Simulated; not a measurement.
# Cl8VCa6, LDA: a self-consistent calculation at fixed positions

Program: an electronic-structure code (development build), plane waves with its own PAW datasets. The cell is a known structure type with other elements put in, then strained and with its atoms displaced. It was generated, and needn't be a real material.

## Input

Lengths are in Å, energies in eV and positions fractional. Keys for the starting density, mixing and convergence are left out.

```yaml
crystal:
  lattice:
    - [-0.179125, 5.452776, 5.364924]
    - [5.483791, 0.163638, 5.022162]
    - [5.811139, 5.437362, -0.163711]
  atoms:
    - { symbol: Cl, position: [0.251981, 0.255933, 0.239819] }
    - { symbol: Cl, position: [0.755305, 0.753088, 0.745701] }
    - { symbol: V, position: [0.002185, 0.001797, 0.998094] }
    - { symbol: Ca, position: [0.499841, 0.996762, 0.996495] }
    - { symbol: Ca, position: [0.499957, 0.99808, 0.503714] }
    - { symbol: Ca, position: [0.000942, 0.506587, 0.495735] }
    - { symbol: Ca, position: [0.000664, 0.503195, 0.996711] }
    - { symbol: Ca, position: [0.503474, 0.501144, 0.994068] }
    - { symbol: Ca, position: [0.997923, 0.0013, 0.504498] }
    - { symbol: Cl, position: [0.753202, 0.247117, 0.248298] }
    - { symbol: Cl, position: [0.245645, 0.75383, 0.239653] }
    - { symbol: Cl, position: [0.244881, 0.754992, 0.764216] }
    - { symbol: Cl, position: [0.751563, 0.245096, 0.760104] }
    - { symbol: Cl, position: [0.243682, 0.246969, 0.758895] }
    - { symbol: Cl, position: [0.756743, 0.756675, 0.247986] }
kpoints:
  mp_grid: { grid: [3, 3, 3], shift: [0.0, 0.0, 0.5] }
magnetization:
  spin_polarized: false
scf:
  occupations: { method: cold, width: 0.202 }
  lower_state_search: "off"
hamiltonian:
  pseudopotentials: { kind: paw }
  xc: lda
basis:
  ecutwfc: 420
```

## Result

- Free energy: -21871.0119 eV per cell, -1458.0675 eV per atom (its zero depends on the PAW datasets)
- Energy extrapolated to zero smearing: -21871.0176 eV per cell
- Valence electrons: 129
- k-points at the start of the run: 14
- Spin: not polarised

Electrons near each atom are the smooth valence density's integral over a sphere (radii in Å: Cl 1.28, V 1.40, Ca 1.40). The spheres may overlap, only waves up to 11 Å⁻¹ are summed, and the values aren't ionic charges.

| Atom | Electrons |
|---|---|
| Cl 1 | 6.32 |
| Cl 2 | 6.34 |
| V 3 | 11.94 |
| Ca 4 | 8.65 |
| Ca 5 | 8.64 |
| Ca 6 | 8.66 |
| Ca 7 | 8.68 |
| Ca 8 | 8.69 |
| Ca 9 | 8.65 |
| Cl 10 | 6.28 |
| Cl 11 | 6.28 |
| Cl 12 | 6.30 |
| Cl 13 | 6.27 |
| Cl 14 | 6.27 |
| Cl 15 | 6.26 |

Long-wave Fourier components of the smooth valence density, as its integral over the cell times exp(-iG·r), in electrons:

| h k l | d, Å | Re | Im |
|---|---|---|---|
| 1 0 0 | 6.495 | 12.8 | 0.05 |
| 0 0 1 | 6.453 | 13.7 | 1.03 |
| 1 1 1 | 6.221 | 13.0 | -0.53 |
| 0 1 0 | 5.971 | 12.3 | 0.65 |
| 0 1 1 | 5.716 | -4.91 | 0.38 |
| 1 0 1 | 5.359 | -4.70 | -1.43 |
| 1 1 0 | 5.257 | -4.62 | 0.67 |
| 1 0 -1 | 4.061 | -3.98 | -0.98 |
| 1 1 2 | 3.968 | -3.78 | 0.03 |
| 1 -1 0 | 3.854 | -3.72 | -0.14 |
| 2 1 1 | 3.821 | -3.71 | -0.30 |
| 1 2 1 | 3.702 | -3.48 | 0.47 |
| 0 1 -1 | 3.688 | -3.61 | -0.98 |
| 0 1 2 | 3.510 | 9.14 | -0.69 |

This state isn't known to be the ground state.
